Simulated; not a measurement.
# In4B4Ru4, a composed functional: a self-consistent calculation at fixed positions

Program: an electronic-structure code (development build), plane waves with its own PAW datasets. The cell is a known structure type with other elements put in, then strained and with its atoms displaced. It was generated, and needn't be a real material.

## Input

Lengths are in Å, energies in eV and positions fractional. Keys for the starting density, mixing and convergence are left out.

```yaml
crystal:
  lattice:
    - [0.025981, 5.001915, 3.678743]
    - [-0.018063, -4.992957, 3.666683]
    - [5.437121, 0.02066, -3.666629]
  atoms:
    - { symbol: In, position: [0.647348, 0.651516, 0.262455] }
    - { symbol: In, position: [0.362343, 0.395342, 0.736737] }
    - { symbol: In, position: [0.132375, 0.595915, 0.235637] }
    - { symbol: In, position: [0.381245, 0.904642, 0.783239] }
    - { symbol: B, position: [0.69137, 0.317321, 0.985174] }
    - { symbol: B, position: [0.34304, 0.720548, 0.020708] }
    - { symbol: B, position: [0.46292, 0.576984, 0.518824] }
    - { symbol: B, position: [0.058636, 0.941638, 0.453176] }
    - { symbol: Ru, position: [0.846869, 0.517159, 0.709584] }
    - { symbol: Ru, position: [0.836787, 0.150747, 0.26939] }
    - { symbol: Ru, position: [0.88844, 0.084709, 0.77348] }
    - { symbol: Ru, position: [0.266984, 0.11281, 0.206522] }
kpoints:
  mp_grid: { grid: [4, 4, 4], shift: [0.5, 0.5, 0.5] }
magnetization:
  spin_polarized: false
scf:
  occupations: { method: fermi_dirac }
  lower_state_search: "off"
hamiltonian:
  pseudopotentials: { kind: paw }
  xc: { exchange: slater, correlation: lda }
basis:
  ecutwfc: 420
```

## Result

- Free energy: -45446.3526 eV per cell, -3787.1960 eV per atom (its zero depends on the PAW datasets)
- Energy extrapolated to zero smearing: -45446.1325 eV per cell
- Valence electrons: 128
- k-points at the start of the run: 32
- Spin: not polarised

Electrons near each atom are the smooth valence density's integral over a sphere (radii in Å: In 1.40, B 1.15, Ru 1.40). The spheres may overlap, only waves up to 11 Å⁻¹ are summed, and the values aren't ionic charges.

| Atom | Electrons |
|---|---|
| In 1 | 11.76 |
| In 2 | 11.74 |
| In 3 | 11.70 |
| In 4 | 11.70 |
| B 5 | 2.61 |
| B 6 | 2.66 |
| B 7 | 2.61 |
| B 8 | 2.56 |
| Ru 9 | 14.69 |
| Ru 10 | 14.79 |
| Ru 11 | 14.72 |
| Ru 12 | 14.72 |

Long-wave Fourier components of the smooth valence density, as its integral over the cell times exp(-iG·r), in electrons:

| h k l | d, Å | Re | Im |
|---|---|---|---|
| 0 0 1 | 5.441 | 2.15 | -0.67 |
| 1 0 0 | 5.220 | 7.35 | 2.08 |
| 0 1 -1 | 5.203 | 5.73 | 2.53 |
| 1 0 -1 | 5.189 | 2.17 | -3.13 |
| 0 1 0 | 5.187 | 0.51 | -8.76 |
| 1 -1 0 | 4.997 | 0.66 | 5.33 |
| 1 -1 1 | 3.697 | -2.93 | -3.67 |
| 1 1 -1 | 3.673 | -0.14 | -3.76 |
| 1 -1 -1 | 3.664 | -6.64 | 3.66 |
| 1 0 1 | 3.103 | -6.45 | -8.24 |
| 0 1 -2 | 3.097 | 0.11 | -1.37 |
| 0 1 1 | 3.087 | 7.07 | -5.18 |
| 1 0 -2 | 3.084 | -1.93 | -2.70 |
| 1 1 0 | 3.047 | 6.55 | -12.1 |

This state isn't known to be the ground state.
